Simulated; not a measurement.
# Ge2Pt2, r2SCAN: a self-consistent calculation at fixed positions

Program: an electronic-structure code (development build), plane waves with its own PAW datasets. The cell is a known structure type with other elements put in, at an estimated volume. It was generated, and needn't be a real material.

## Input

Lengths are in Å, energies in eV and positions fractional. Keys for the starting density, mixing and convergence are left out.

```yaml
crystal:
  lattice:
    - [3.437653, 0.0, 0.0]
    - [-1.718826, 2.977099, 0.0]
    - [0.0, 0.0, 5.598605]
  atoms:
    - { symbol: Ge, position: [0.6667, 0.3333, 0.5912] }
    - { symbol: Ge, position: [0.3334, 0.6667, 0.0912] }
    - { symbol: Pt, position: [0.6667, 0.3333, 0.9688] }
    - { symbol: Pt, position: [0.3334, 0.6667, 0.4688] }
kpoints:
  mp_grid: { grid: [6, 6, 3], shift: [0.0, 0.0, 0.5] }
magnetization:
  spin_polarized: false
scf:
  occupations: { method: cold, width: 0.0215 }
  lower_state_search: "off"
hamiltonian:
  pseudopotentials: { kind: paw }
  xc: r2scan
basis:
  ecutwfc: 500
```

## Result

- Free energy: -33672.3782 eV per cell, -8418.0945 eV per atom (its zero depends on the PAW datasets)
- Energy extrapolated to zero smearing: -33672.3780 eV per cell
- Valence electrons: 64
- k-points at the start of the run: 26
- Spin: not polarised

Electrons near each atom are the smooth valence density's integral over a sphere (radii in Å: Ge 1.40, Pt 1.40). The spheres may overlap, only waves up to 11 Å⁻¹ are summed, and the values aren't ionic charges.

| Atom | Electrons |
|---|---|
| Ge 1 | 15.33 |
| Ge 2 | 15.33 |
| Pt 3 | 18.26 |
| Pt 4 | 18.26 |

Long-wave Fourier components of the smooth valence density, as its integral over the cell times exp(-iG·r), in electrons:

| h k l | d, Å | Re | Im |
|---|---|---|---|
| 0 1 0 | 2.977 | -20.5 | 0.00 |
| 1 0 0 | 2.977 | -20.5 | 0.01 |
| 1 -1 0 | 2.977 | -20.5 | 0.01 |
| 0 0 2 | 2.799 | 26.5 | -9.19 |
| 0 1 1 | 2.629 | 11.6 | -3.16 |
| 0 1 -1 | 2.629 | -11.6 | -3.16 |
| 1 0 1 | 2.629 | -11.6 | 3.16 |
| 1 0 -1 | 2.629 | 11.6 | 3.16 |
| 1 -1 1 | 2.629 | 11.6 | -3.16 |
| 1 -1 -1 | 2.629 | -11.6 | -3.16 |
| 0 1 2 | 2.039 | -9.19 | 4.23 |
| 0 1 -2 | 2.039 | -9.19 | -4.23 |
| 1 0 2 | 2.039 | -9.19 | 4.24 |
| 1 0 -2 | 2.039 | -9.19 | -4.23 |

This state isn't known to be the ground state.
